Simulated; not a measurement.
# Cu2O6C2H4, r2SCAN +U: a self-consistent calculation at fixed positions

Program: an electronic-structure code (development build), plane waves with its own PAW datasets. The cell is a slab in vacuum. It was generated, and needn't be a real material.

## Input

Lengths are in Å, energies in eV and positions fractional. Keys for the starting density, mixing and convergence are left out.

```yaml
crystal:
  lattice:
    - [3.39974, 0.0, 0.0]
    - [-1.478996, -7.324137, 0.0]
    - [0.0, 0.0, 13.041701]
  atoms:
    - { symbol: Cu, position: [0.491013, 0.494162, 0.069953] }
    - { symbol: Cu, position: [0.48743, 0.475094, 0.297033] }
    - { symbol: O, position: [0.099892, 0.426437, 0.183228] }
    - { symbol: O, position: [0.871767, 0.522126, 0.409313] }
    - { symbol: O, position: [0.415489, 0.226868, 0.041817] }
    - { symbol: O, position: [0.559687, 0.74787, 0.270063] }
    - { symbol: O, position: [0.575745, 0.766046, 0.098075] }
    - { symbol: O, position: [0.40679, 0.205899, 0.324642] }
    - { symbol: C, position: [0.400375, 0.122334, 0.410784] }
    - { symbol: C, position: [0.57077, 0.833065, 0.183697] }
    - { symbol: H, position: [0.373197, 0.968996, 0.411636] }
    - { symbol: H, position: [0.588487, 0.981839, 0.183532] }
    - { symbol: H, position: [0.038554, 0.305973, 0.184842] }
    - { symbol: H, position: [0.937253, 0.648781, 0.408395] }
kpoints:
  mp_grid: { grid: [5, 3, 1], shift: [0.0, 0.5, 0.0] }
magnetization:
  spin_polarized: false
scf:
  occupations: { method: gaussian, width: 0.1117 }
  lower_state_search: "off"
hamiltonian:
  pseudopotentials: { kind: paw }
  xc: r2scan
  hubbard:
    projectors: all-electron-ortho-atomic
    sites: [{ species: Cu, l: d, u_eff: 3.53 }]
basis:
  ecutwfc: 500
```

## Result

- Free energy: -17226.5070 eV per cell, -1230.4648 eV per atom (its zero depends on the PAW datasets)
- Energy extrapolated to zero smearing: -17226.4840 eV per cell
- Valence electrons: 86
- k-points at the start of the run: 8
- Spin: not polarised

Electrons near each atom are the smooth valence density's integral over a sphere (radii in Å: Cu 1.40, O 0.95, C 1.06, H 0.66). The spheres may overlap, only waves up to 11 Å⁻¹ are summed, and the values aren't ionic charges.

| Atom | Electrons |
|---|---|
| Cu 1 | 18.41 |
| Cu 2 | 18.73 |
| O 3 | 5.89 |
| O 4 | 5.79 |
| O 5 | 5.28 |
| O 6 | 5.91 |
| O 7 | 6.00 |
| O 8 | 5.81 |
| C 9 | 4.30 |
| C 10 | 5.57 |
| H 11 | 0.78 |
| H 12 | 0.86 |
| H 13 | 1.31 |
| H 14 | 1.17 |

Eigenvalues of the Hubbard occupation matrices (for one spin):

- Cu 1 3d: 0.78 0.99 0.99 1.00 1.00
- Cu 2 3d: 0.73 0.98 0.99 0.99 1.00

Long-wave Fourier components of the smooth valence density, as its integral over the cell times exp(-iG·r), in electrons:

| h k l | d, Å | Re | Im |
|---|---|---|---|
| 0 0 1 | 13.042 | 13.5 | -58.7 |
| 0 1 0 | 7.324 | -38.4 | -4.30 |
| 0 0 2 | 6.521 | -7.93 | -4.25 |
| 0 1 1 | 6.386 | -9.58 | 28.1 |
| 0 1 -1 | 6.386 | -7.90 | -24.9 |
| 0 1 2 | 4.870 | 10.3 | -0.18 |
| 0 1 -2 | 4.870 | -2.48 | -6.86 |
| 0 0 3 | 4.347 | 18.2 | -15.1 |
| 0 1 3 | 3.738 | -14.0 | -2.37 |
| 0 1 -3 | 3.738 | -10.1 | -15.5 |
| 0 2 0 | 3.662 | 19.2 | 5.41 |
| 0 2 1 | 3.526 | 6.67 | -6.40 |
| 0 2 -1 | 3.526 | -6.67 | 19.5 |
| 1 0 0 | 3.333 | -43.5 | -2.86 |

This state isn't known to be the ground state.
